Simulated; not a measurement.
# Pt4Zr4Ge4, PBE: a self-consistent calculation at fixed positions

Program: an electronic-structure code (development build), plane waves with its own PAW datasets. The cell is strained, with displaced atoms. It was generated, and needn't be a real material.

## Input

Lengths are in Å, energies in eV and positions fractional. Keys for the starting density, mixing and convergence are left out.

```yaml
crystal:
  lattice:
    - [6.413246, -0.049508, 0.078588]
    - [-0.029558, 3.966696, 0.083711]
    - [0.09047, 0.161407, 7.887202]
  atoms:
    - { symbol: Pt, position: [0.159292, 0.259124, 0.064798] }
    - { symbol: Pt, position: [0.35373, 0.699872, 0.557684] }
    - { symbol: Pt, position: [0.64581, 0.238862, 0.392253] }
    - { symbol: Pt, position: [0.894224, 0.753249, 0.938742] }
    - { symbol: Zr, position: [0.017214, 0.314702, 0.696006] }
    - { symbol: Zr, position: [0.495776, 0.791854, 0.16303] }
    - { symbol: Zr, position: [0.524186, 0.268635, 0.843005] }
    - { symbol: Zr, position: [0.935847, 0.680908, 0.34259] }
    - { symbol: Ge, position: [0.267872, 0.249808, 0.356069] }
    - { symbol: Ge, position: [0.274503, 0.731665, 0.870051] }
    - { symbol: Ge, position: [0.782008, 0.340798, 0.131084] }
    - { symbol: Ge, position: [0.713472, 0.825459, 0.607117] }
kpoints:
  mp_grid: { grid: [3, 5, 3], shift: [0.0, 0.0, 0.0] }
magnetization:
  spin_polarized: false
scf:
  occupations: { method: fermi_dirac }
  lower_state_search: "off"
hamiltonian:
  pseudopotentials: { kind: paw }
  xc: pbe
basis:
  ecutwfc: 420
```

## Result

- Free energy: -84013.9914 eV per cell, -7001.1660 eV per atom (its zero depends on the PAW datasets)
- Energy extrapolated to zero smearing: -84013.9143 eV per cell
- Valence electrons: 176
- k-points at the start of the run: 23
- Spin: not polarised

Electrons near each atom are the smooth valence density's integral over a sphere (radii in Å: Pt 1.40, Zr 1.40, Ge 1.40). The spheres may overlap, only waves up to 11 Å⁻¹ are summed, and the values aren't ionic charges.

| Atom | Electrons |
|---|---|
| Pt 1 | 17.28 |
| Pt 2 | 17.20 |
| Pt 3 | 17.51 |
| Pt 4 | 17.23 |
| Zr 5 | 10.05 |
| Zr 6 | 10.19 |
| Zr 7 | 10.18 |
| Zr 8 | 10.35 |
| Ge 9 | 13.45 |
| Ge 10 | 13.64 |
| Ge 11 | 14.06 |
| Ge 12 | 13.49 |

Long-wave Fourier components of the smooth valence density, as the integral over the cell of the density times exp(-iG·r), in electrons:

| h k l | d, Å | Re | Im |
|---|---|---|---|
| 0 0 1 | 7.880 | 3.75 | -6.13 |
| 1 0 0 | 6.411 | -2.70 | 0.15 |
| 1 0 1 | 5.033 | 26.1 | -2.31 |
| 1 0 -1 | 4.915 | 13.3 | -5.67 |
| 0 1 0 | 3.964 | -11.2 | -0.38 |
| 0 0 2 | 3.940 | 14.2 | 6.21 |
| 0 1 1 | 3.602 | -29.8 | -0.36 |
| 0 1 -1 | 3.483 | 23.8 | -4.98 |
| 1 -1 0 | 3.396 | -5.34 | 4.90 |
| 1 0 2 | 3.394 | 9.83 | -4.59 |
| 1 1 0 | 3.348 | -8.08 | 2.37 |
| 1 0 -2 | 3.321 | -6.08 | -1.44 |
| 2 0 0 | 3.206 | -22.7 | 7.26 |
| 1 -1 -1 | 3.145 | 14.5 | -9.02 |

This state isn't known to be the ground state.
